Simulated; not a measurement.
# K3Ag3As2, a composed functional: a self-consistent calculation at fixed positions

Program: an electronic-structure code (development build), plane waves with its own PAW datasets. The cell is strained, with displaced atoms. It was generated, and needn't be a real material.

## Input

Lengths are in Å, energies in eV and positions fractional. Keys for the starting density, mixing and convergence are left out.

```yaml
crystal:
  lattice:
    - [2.888311, 5.213414, 0.062984]
    - [-3.015747, 5.286989, 0.043413]
    - [-2.950016, 1.859834, 6.954193]
  atoms:
    - { symbol: K, position: [0.483442, 0.02839, 0.485815] }
    - { symbol: Ag, position: [0.483365, 0.51306, 0.002893] }
    - { symbol: Ag, position: [0.99621, 0.495215, 0.994731] }
    - { symbol: Ag, position: [0.499023, 0.999217, 0.003691] }
    - { symbol: K, position: [0.089563, 0.815954, 0.275655] }
    - { symbol: K, position: [0.907227, 0.195316, 0.716411] }
    - { symbol: As, position: [0.746705, 0.491016, 0.257121] }
    - { symbol: As, position: [0.241834, 0.524106, 0.729503] }
kpoints:
  mp_grid: { grid: [4, 4, 3], shift: [0.5, 0.5, 0.0] }
magnetization:
  spin_polarized: false
scf:
  occupations: { method: fermi_dirac }
  lower_state_search: "off"
hamiltonian:
  pseudopotentials: { kind: paw }
  xc: { exchange: r2scan, correlation: pbesol }
basis:
  ecutwfc: 500
```

## Result

- Free energy: -37218.7700 eV per cell, -4652.3462 eV per atom (its zero depends on the PAW datasets)
- Energy extrapolated to zero smearing: -37218.7700 eV per cell
- Valence electrons: 114
- k-points at the start of the run: 24
- Spin: not polarised

Electrons near each atom are the smooth valence density's integral over a sphere (radii in Å: K 1.40, Ag 1.40, As 1.40). The spheres may overlap, only waves up to 11 Å⁻¹ are summed, and the values aren't ionic charges.

| Atom | Electrons |
|---|---|
| K 1 | 7.81 |
| Ag 2 | 18.15 |
| Ag 3 | 18.19 |
| Ag 4 | 18.15 |
| K 5 | 7.86 |
| K 6 | 7.86 |
| As 7 | 14.26 |
| As 8 | 14.18 |

Long-wave Fourier components of the smooth valence density, as its integral over the cell times exp(-iG·r), in electrons:

| h k l | d, Å | Re | Im |
|---|---|---|---|
| 0 0 1 | 6.945 | 39.4 | -0.99 |
| 1 1 0 | 5.064 | -9.48 | -0.48 |
| 0 1 1 | 5.050 | -11.7 | 0.80 |
| 1 0 0 | 4.964 | -10.9 | -1.99 |
| 1 1 1 | 4.727 | -28.9 | -1.80 |
| 0 1 0 | 4.645 | -29.4 | 0.72 |
| 1 0 -1 | 4.545 | -29.0 | -2.37 |
| 0 1 2 | 3.688 | 6.42 | 0.44 |
| 1 0 1 | 3.671 | 5.97 | 2.43 |
| 1 1 -1 | 3.659 | 5.39 | -1.94 |
| 0 0 2 | 3.473 | 14.7 | -1.62 |
| 1 1 2 | 3.297 | -27.4 | -2.01 |
| 0 1 -1 | 3.245 | -24.9 | 2.96 |
| 1 0 -2 | 3.200 | -25.4 | -2.47 |

This state isn't known to be the ground state.
